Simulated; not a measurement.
# Al2Cr2Ge6, a composed functional: a self-consistent calculation at fixed positions

Program: an electronic-structure code (development build), plane waves with its own PAW datasets. The cell is a known structure type with other elements put in, at an estimated volume. It was generated, and needn't be a real material.

## Input

Lengths are in Å, energies in eV and positions fractional. Keys for the starting density, mixing and convergence are left out.

```yaml
crystal:
  lattice:
    - [2.916541, 5.051593, 0.0]
    - [-2.916541, 5.051593, 0.0]
    - [0.0, 0.0, 5.424416]
  atoms:
    - { symbol: Al, position: [0.3333, 0.3334, 0.75] }
    - { symbol: Al, position: [0.6666, 0.6667, 0.25] }
    - { symbol: Cr, position: [0.0, 0.0, 0.0] }
    - { symbol: Cr, position: [0.0, 0.0, 0.5] }
    - { symbol: Ge, position: [0.19335, 0.19335, 0.25] }
    - { symbol: Ge, position: [0.80665, 0.3867, 0.75] }
    - { symbol: Ge, position: [0.6133, 0.19335, 0.25] }
    - { symbol: Ge, position: [0.80665, 0.80665, 0.75] }
    - { symbol: Ge, position: [0.19335, 0.6133, 0.25] }
    - { symbol: Ge, position: [0.3867, 0.80665, 0.75] }
kpoints:
  mp_grid: { grid: [2, 2, 2], shift: [0, 0, 0] }
magnetization:
  spin_polarized: false
scf:
  occupations: { method: fermi_dirac }
hamiltonian:
  pseudopotentials: { kind: paw }
  xc:
    exchange: pbe
    correlation: pbe
    exx: { coeff: 0.493, omega: 0.126 }
basis:
  ecutwfc: 420
```

## Result

The hybrid ran on the mesh above. Its free energy and density were then corrected to a 4×4×4 mesh, by adding the change that a PBE run showed between the two meshes.

- Free energy: -33599.7998 eV per cell, -3359.9800 eV per atom (its zero depends on the PAW datasets)
- Valence electrons: 118
- k-points at the start of the run: 6
- Spin: not polarised

Electrons near each atom are the smooth valence density's integral over a sphere (radii in Å: Al 1.40, Cr 1.40, Ge 1.40). The spheres may overlap, only waves up to 11 Å⁻¹ are summed, and the values aren't ionic charges.

| Atom | Electrons |
|---|---|
| Al 1 | 1.81 |
| Al 2 | 1.81 |
| Cr 3 | 13.94 |
| Cr 4 | 13.94 |
| Ge 5 | 13.16 |
| Ge 6 | 13.16 |
| Ge 7 | 13.16 |
| Ge 8 | 13.16 |
| Ge 9 | 13.16 |
| Ge 10 | 13.16 |

Long-wave Fourier components of the smooth valence density, as its integral over the cell times exp(-iG·r), in electrons:

| h k l | d, Å | Re | Im |
|---|---|---|---|
| 1 0 0 | 5.052 | 21.0 | 0.00 |
| 0 1 0 | 5.052 | 21.0 | 0.00 |
| 1 1 0 | 5.052 | 21.0 | 0.00 |
| 1 0 1 | 3.697 | -24.6 | 0.00 |
| 1 0 -1 | 3.697 | 24.6 | 0.00 |
| 0 1 1 | 3.697 | -24.6 | 0.00 |
| 0 1 -1 | 3.697 | 24.6 | 0.00 |
| 1 1 1 | 3.697 | 24.6 | 0.00 |
| 1 1 -1 | 3.697 | -24.6 | 0.00 |
| 1 -1 0 | 2.917 | 4.78 | 0.00 |
| 2 1 0 | 2.917 | 4.80 | 0.00 |
| 1 2 0 | 2.917 | 4.80 | 0.00 |
| 0 0 2 | 2.712 | -37.3 | 0.00 |
| 2 0 0 | 2.526 | -7.31 | 0.00 |

This state isn't known to be the ground state.
